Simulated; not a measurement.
# F8Co4, r2SCAN +U: a self-consistent calculation at fixed positions

Program: an electronic-structure code (development build), plane waves with its own PAW datasets. The cell is a known structure type with other elements put in, at an estimated volume. It was generated, and needn't be a real material.

## Input

Lengths are in Å, energies in eV and positions fractional. Keys for the starting density, mixing and convergence are left out.

```yaml
crystal:
  lattice:
    - [4.415873, 0.0, 0.0]
    - [0.0, 8.831746, 0.0]
    - [0.0, 0.0, 2.918106]
  atoms:
    - { symbol: F, position: [0.3018, 0.1509, 0.0] }
    - { symbol: F, position: [0.3018, 0.6509, 0.0] }
    - { symbol: F, position: [0.1982, 0.4009, 0.5] }
    - { symbol: F, position: [0.1982, 0.9009, 0.5] }
    - { symbol: F, position: [0.6982, 0.3491, 0.0] }
    - { symbol: F, position: [0.6982, 0.8491, 0.0] }
    - { symbol: F, position: [0.8018, 0.0991, 0.5] }
    - { symbol: F, position: [0.8018, 0.5991, 0.5] }
    - { symbol: Co, position: [0.0, 0.0, 0.0], spin: 3.0 }
    - { symbol: Co, position: [0.0, 0.5, 0.0], spin: -3.0 }
    - { symbol: Co, position: [0.5, 0.25, 0.5], spin: 3.0 }
    - { symbol: Co, position: [0.5, 0.75, 0.5], spin: -3.0 }
kpoints:
  mp_grid: { grid: [4, 2, 6], shift: [0.0, 0.5, 0.5] }
magnetization:
  spin_polarized: true
scf:
  occupations: { method: fermi_dirac }
hamiltonian:
  pseudopotentials: { kind: paw }
  xc: r2scan
  hubbard:
    projectors: all-electron-ortho-atomic
    sites: [{ species: Co, l: d, u_eff: 3.69 }]
basis:
  ecutwfc: 500
```

## Result

- Free energy: -27003.4132 eV per cell, -2250.2844 eV per atom (its zero depends on the PAW datasets)
- Energy extrapolated to zero smearing: -27003.4132 eV per cell
- Valence electrons: 124
- k-points at the start of the run: 9
- Spin: collinear
- Total spin moment of the cell: about 0.0 μB

Electrons near each atom are the smooth valence density's integral over a sphere (radii in Å: F 0.96, Co 1.39). The spheres may overlap, only waves up to 11 Å⁻¹ are summed, and the values aren't ionic charges. The spin moments are the program's own, from other spheres that don't overlap.

| Atom | Electrons | Spin moment, μB |
|---|---|---|
| F 1 | 6.88 | 0.10 |
| F 2 | 6.88 | -0.10 |
| F 3 | 6.88 | -0.03 |
| F 4 | 6.88 | 0.03 |
| F 5 | 6.88 | 0.03 |
| F 6 | 6.88 | -0.03 |
| F 7 | 6.88 | 0.10 |
| F 8 | 6.88 | -0.10 |
| Co 9 | 17.47 | 2.56 |
| Co 10 | 17.47 | -2.56 |
| Co 11 | 17.47 | 2.56 |
| Co 12 | 17.47 | -2.56 |

Long-wave Fourier components of the smooth valence density, as its integral over the cell times exp(-iG·r), in electrons:

| h k l | d, Å | Re | Im |
|---|---|---|---|
| 1 2 0 | 3.123 | 55.3 | 0.00 |
| 1 -2 0 | 3.123 | 55.3 | 0.00 |
| 0 2 1 | 2.435 | 32.0 | 0.00 |
| 0 2 -1 | 2.435 | 32.0 | 0.00 |
| 1 0 1 | 2.435 | 32.0 | 0.00 |
| 1 0 -1 | 2.435 | 32.0 | 0.00 |
| 0 4 0 | 2.208 | 13.5 | 0.00 |
| 2 0 0 | 2.208 | 13.5 | 0.00 |
| 1 2 1 | 2.132 | -30.8 | 0.00 |
| 1 2 -1 | 2.132 | -30.8 | 0.00 |
| 1 -2 1 | 2.132 | 30.8 | 0.00 |
| 1 -2 -1 | 2.132 | 30.8 | 0.00 |
| 1 4 0 | 1.975 | 18.3 | 0.00 |
| 1 -4 0 | 1.975 | -18.3 | 0.00 |

A later search on this cell and these settings reached a state 3.6 meV per atom lower, so the state above isn't the ground state.
